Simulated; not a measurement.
# H4O4Pb4Br4, LDA: a self-consistent calculation at fixed positions

Program: an electronic-structure code (development build), plane waves with its own PAW datasets. The cell is strained, with displaced atoms. It was generated, and needn't be a real material.

## Input

Lengths are in Å, energies in eV and positions fractional. Keys for the starting density, mixing and convergence are left out.

```yaml
crystal:
  lattice:
    - [7.637014, -0.24885, -0.134955]
    - [-0.13765, 3.912392, -0.043196]
    - [-0.182988, -0.105885, 10.468715]
  atoms:
    - { symbol: H, position: [0.298683, 0.253955, 0.375658] }
    - { symbol: H, position: [0.196112, 0.721356, 0.890871] }
    - { symbol: H, position: [0.799807, 0.248138, 0.123772] }
    - { symbol: H, position: [0.695434, 0.74615, 0.616343] }
    - { symbol: O, position: [0.369803, 0.249809, 0.458682] }
    - { symbol: O, position: [0.122201, 0.735603, 0.958548] }
    - { symbol: O, position: [0.875232, 0.235376, 0.038007] }
    - { symbol: O, position: [0.629341, 0.73928, 0.536299] }
    - { symbol: Pb, position: [0.192688, 0.244167, 0.090002] }
    - { symbol: Pb, position: [0.302472, 0.737608, 0.580618] }
    - { symbol: Pb, position: [0.690497, 0.257756, 0.416229] }
    - { symbol: Pb, position: [0.807198, 0.770258, 0.920879] }
    - { symbol: Br, position: [0.054853, 0.743908, 0.319656] }
    - { symbol: Br, position: [0.440412, 0.25616, 0.820307] }
    - { symbol: Br, position: [0.558499, 0.741884, 0.17688] }
    - { symbol: Br, position: [0.939853, 0.259883, 0.680712] }
kpoints:
  mp_grid: { grid: [3, 5, 2], shift: [0.0, 0.5, 0.0] }
magnetization:
  spin_polarized: false
scf:
  occupations: { method: fermi_dirac, width: 0.1494 }
  lower_state_search: "off"
hamiltonian:
  pseudopotentials: { kind: paw }
  xc: lda
basis:
  ecutwfc: 420
```

## Result

- Free energy: -59474.0140 eV per cell, -3717.1259 eV per atom (its zero depends on the PAW datasets)
- Energy extrapolated to zero smearing: -59474.0139 eV per cell
- Valence electrons: 112
- k-points at the start of the run: 16
- Spin: not polarised

Electrons near each atom are the smooth valence density's integral over a sphere (radii in Å: H 0.66, O 0.95, Pb 1.40, Br 1.40). The spheres may overlap, only waves up to 11 Å⁻¹ are summed, and the values aren't ionic charges.

| Atom | Electrons |
|---|---|
| H 1 | 0.93 |
| H 2 | 1.16 |
| H 3 | 0.77 |
| H 4 | 1.05 |
| O 5 | 5.74 |
| O 6 | 5.82 |
| O 7 | 5.71 |
| O 8 | 5.79 |
| Pb 9 | 11.81 |
| Pb 10 | 11.81 |
| Pb 11 | 11.84 |
| Pb 12 | 11.88 |
| Br 13 | 6.02 |
| Br 14 | 6.01 |
| Br 15 | 6.02 |
| Br 16 | 6.01 |

Long-wave Fourier components of the smooth valence density, as its integral over the cell times exp(-iG·r), in electrons:

| h k l | d, Å | Re | Im |
|---|---|---|---|
| 0 0 1 | 10.462 | -0.04 | -1.05 |
| 1 0 0 | 7.620 | 0.54 | 0.01 |
| 1 0 -1 | 6.268 | 21.2 | 0.39 |
| 1 0 1 | 6.056 | 20.6 | 0.76 |
| 0 0 2 | 5.231 | 28.0 | -0.05 |
| 1 0 -2 | 4.387 | 17.4 | 1.36 |
| 1 0 2 | 4.241 | -17.2 | 0.34 |
| 0 1 0 | 3.905 | -0.95 | -0.07 |
| 2 0 0 | 3.810 | -17.8 | -0.48 |
| 0 1 -1 | 3.686 | 12.5 | 0.41 |
| 0 1 1 | 3.631 | -7.61 | 0.02 |
| 2 0 -1 | 3.622 | 16.0 | 0.34 |
| 1 -1 0 | 3.576 | 1.32 | 0.96 |
| 2 0 1 | 3.539 | -13.5 | 0.80 |

This state isn't known to be the ground state.
